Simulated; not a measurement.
# F11Hf2VNa, a composed functional +U: a self-consistent calculation at fixed positions

Program: an electronic-structure code (development build), plane waves with its own PAW datasets. The cell is a slab in vacuum. It was generated, and needn't be a real material.

## Input

Lengths are in Å, energies in eV and positions fractional. Keys for the starting density, mixing and convergence are left out.

```yaml
crystal:
  lattice:
    - [5.490692, 0.0, 0.0]
    - [2.586755, 7.231214, 0.0]
    - [0.0, 0.0, 16.728849]
  atoms:
    - { symbol: F, position: [0.295479, 0.950156, 0.045782] }
    - { symbol: F, position: [0.825127, 0.235158, 0.201072] }
    - { symbol: Hf, position: [0.608951, 0.823863, 0.122271] }
    - { symbol: Hf, position: [0.530901, 0.32506, 0.121155] }
    - { symbol: V, position: [0.162396, 0.676049, 0.258326], spin: 2.0 }
    - { symbol: F, position: [0.576904, 0.564837, 0.134004] }
    - { symbol: F, position: [0.795397, 0.692438, 0.033845] }
    - { symbol: F, position: [0.823188, 0.318971, 0.02305] }
    - { symbol: F, position: [0.306056, 0.468869, 0.205098] }
    - { symbol: F, position: [0.321859, 0.859096, 0.191156] }
    - { symbol: F, position: [0.706568, 0.02853, 0.073423] }
    - { symbol: F, position: [0.396862, 0.132773, 0.156345] }
    - { symbol: Na, position: [0.13655, 0.186039, 0.274413] }
    - { symbol: F, position: [0.30344, 0.359657, 0.043615] }
    - { symbol: F, position: [0.849938, 0.77329, 0.212421] }
kpoints:
  mp_grid: { grid: [4, 3, 1], shift: [0.0, 0.0, 0.0] }
magnetization:
  spin_polarized: true
scf:
  occupations: { method: cold, width: 0.1633 }
hamiltonian:
  pseudopotentials: { kind: paw }
  xc:
    exchange: { pbe: { weight: 1.0, kappa: 1.278, mu: 0.2382 } }
    correlation: { pbe: { weight: 1.0, beta: 0.0804 } }
  hubbard:
    projectors: all-electron-ortho-atomic
    sites: [{ species: V, l: d, u_eff: 3.61 }]
basis:
  ecutwfc: 420
```

## Result

- Free energy: -44840.5405 eV per cell, -2989.3694 eV per atom (its zero depends on the PAW datasets)
- Energy extrapolated to zero smearing: -44840.5510 eV per cell
- Valence electrons: 151
- k-points at the start of the run: 7
- Spin: collinear
- Total spin moment of the cell: about 2.9 μB

Electrons near each atom are the smooth valence density's integral over a sphere (radii in Å: F 0.96, Hf 1.40, V 1.40, Na 1.40). The spheres may overlap, only waves up to 11 Å⁻¹ are summed, and the values aren't ionic charges. The spin moments are the program's own, from other spheres that don't overlap.

| Atom | Electrons | Spin moment, μB |
|---|---|---|
| F 1 | 6.66 | -0.14 |
| F 2 | 6.77 | 0.00 |
| Hf 3 | 24.83 | 0.00 |
| Hf 4 | 25.10 | 0.00 |
| V 5 | 12.74 | 1.92 |
| F 6 | 6.86 | 0.00 |
| F 7 | 6.75 | -0.01 |
| F 8 | 6.55 | -0.31 |
| F 9 | 6.91 | 0.02 |
| F 10 | 6.82 | -0.01 |
| F 11 | 6.77 | -0.01 |
| F 12 | 6.83 | 0.00 |
| Na 13 | 8.31 | 0.00 |
| F 14 | 6.85 | 0.00 |
| F 15 | 6.88 | 0.01 |

Eigenvalues of the Hubbard occupation matrices (spin up; spin down):

- V 5 3d: 0.12 0.13 0.96 0.99 1.00; 0.02 0.03 0.04 0.08 0.10

Long-wave Fourier components of the smooth valence density, as its integral over the cell times exp(-iG·r), in electrons:

| h k l | d, Å | Re | Im |
|---|---|---|---|
| 0 0 1 | 16.729 | 85.4 | -103 |
| 0 0 2 | 8.364 | -14.9 | -90.6 |
| 0 1 0 | 7.231 | -0.84 | 0.18 |
| 0 1 1 | 6.638 | 4.63 | -2.58 |
| 0 1 -1 | 6.638 | -2.32 | -4.40 |
| 0 0 3 | 5.576 | -35.4 | -27.3 |
| 0 1 2 | 5.470 | 2.04 | -10.4 |
| 0 1 -2 | 5.470 | 3.20 | -5.38 |
| 1 0 0 | 5.170 | -38.0 | 7.30 |
| 1 1 0 | 5.095 | -7.48 | 8.90 |
| 1 0 1 | 4.939 | -38.0 | 42.4 |
| 1 0 -1 | 4.939 | -33.1 | -5.00 |
| 1 1 1 | 4.874 | 0.28 | 4.62 |
| 1 1 -1 | 4.874 | -18.3 | 1.43 |

This state isn't known to be the ground state.
